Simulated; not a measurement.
# Br6Ti2Ho2, BLYP: a self-consistent calculation at fixed positions

Program: an electronic-structure code (development build), plane waves with its own PAW datasets. The cell is a known structure type with other elements put in, at an estimated volume. It was generated, and needn't be a real material.

## Input

Lengths are in Å, energies in eV and positions fractional. Keys for the starting density, mixing and convergence are left out.

```yaml
crystal:
  lattice:
    - [3.645744, 6.314613, 0.0]
    - [-3.645744, 6.314613, 0.0]
    - [0.0, 0.0, 6.054335]
  atoms:
    - { symbol: Br, position: [0.163, 0.163, 0.25] }
    - { symbol: Br, position: [0.837, 0.326, 0.75] }
    - { symbol: Br, position: [0.674, 0.163, 0.25] }
    - { symbol: Br, position: [0.837, 0.837, 0.75] }
    - { symbol: Br, position: [0.163, 0.674, 0.25] }
    - { symbol: Br, position: [0.326, 0.837, 0.75] }
    - { symbol: Ti, position: [0.0, 0.0, 0.0] }
    - { symbol: Ti, position: [0.0, 0.0, 0.5] }
    - { symbol: Ho, position: [0.3333, 0.3334, 0.75] }
    - { symbol: Ho, position: [0.6666, 0.6667, 0.25] }
kpoints:
  mp_grid: { grid: [3, 3, 3], shift: [0.0, 0.0, 0.0] }
magnetization:
  spin_polarized: false
scf:
  occupations: { method: fermi_dirac }
  lower_state_search: "off"
hamiltonian:
  pseudopotentials: { kind: paw }
  xc: blyp
basis:
  ecutwfc: 420
```

## Result

- Free energy: -44468.5135 eV per cell, -4446.8514 eV per atom (its zero depends on the PAW datasets)
- Energy extrapolated to zero smearing: -44467.6475 eV per cell
- Valence electrons: 108
- k-points at the start of the run: 8
- Spin: not polarised

Electrons near each atom are the smooth valence density's integral over a sphere (radii in Å: Br 1.40, Ti 1.40, Ho 1.40). The spheres may overlap, only waves up to 11 Å⁻¹ are summed, and the values aren't ionic charges.

| Atom | Electrons |
|---|---|
| Br 1 | 6.20 |
| Br 2 | 6.20 |
| Br 3 | 6.20 |
| Br 4 | 6.20 |
| Br 5 | 6.20 |
| Br 6 | 6.20 |
| Ti 7 | 11.12 |
| Ti 8 | 11.12 |
| Ho 9 | 18.88 |
| Ho 10 | 18.88 |

Long-wave Fourier components of the smooth valence density, as its integral over the cell times exp(-iG·r), in electrons:

| h k l | d, Å | Re | Im |
|---|---|---|---|
| 1 0 0 | 6.315 | 9.20 | -0.01 |
| 0 1 0 | 6.315 | 9.20 | 0.01 |
| 1 1 0 | 6.315 | 9.21 | 0.00 |
| 1 0 1 | 4.370 | 21.0 | 0.01 |
| 1 0 -1 | 4.370 | -21.0 | -0.01 |
| 0 1 1 | 4.370 | 21.0 | -0.01 |
| 0 1 -1 | 4.370 | -21.0 | 0.01 |
| 1 1 1 | 4.370 | -21.0 | 0.00 |
| 1 1 -1 | 4.370 | 21.0 | 0.00 |
| 1 -1 0 | 3.646 | 39.7 | 0.02 |
| 2 1 0 | 3.646 | 39.7 | 0.01 |
| 1 2 0 | 3.646 | 39.7 | -0.01 |
| 2 0 0 | 3.157 | -8.13 | -0.01 |
| 0 2 0 | 3.157 | -8.13 | 0.01 |

This state isn't known to be the ground state.
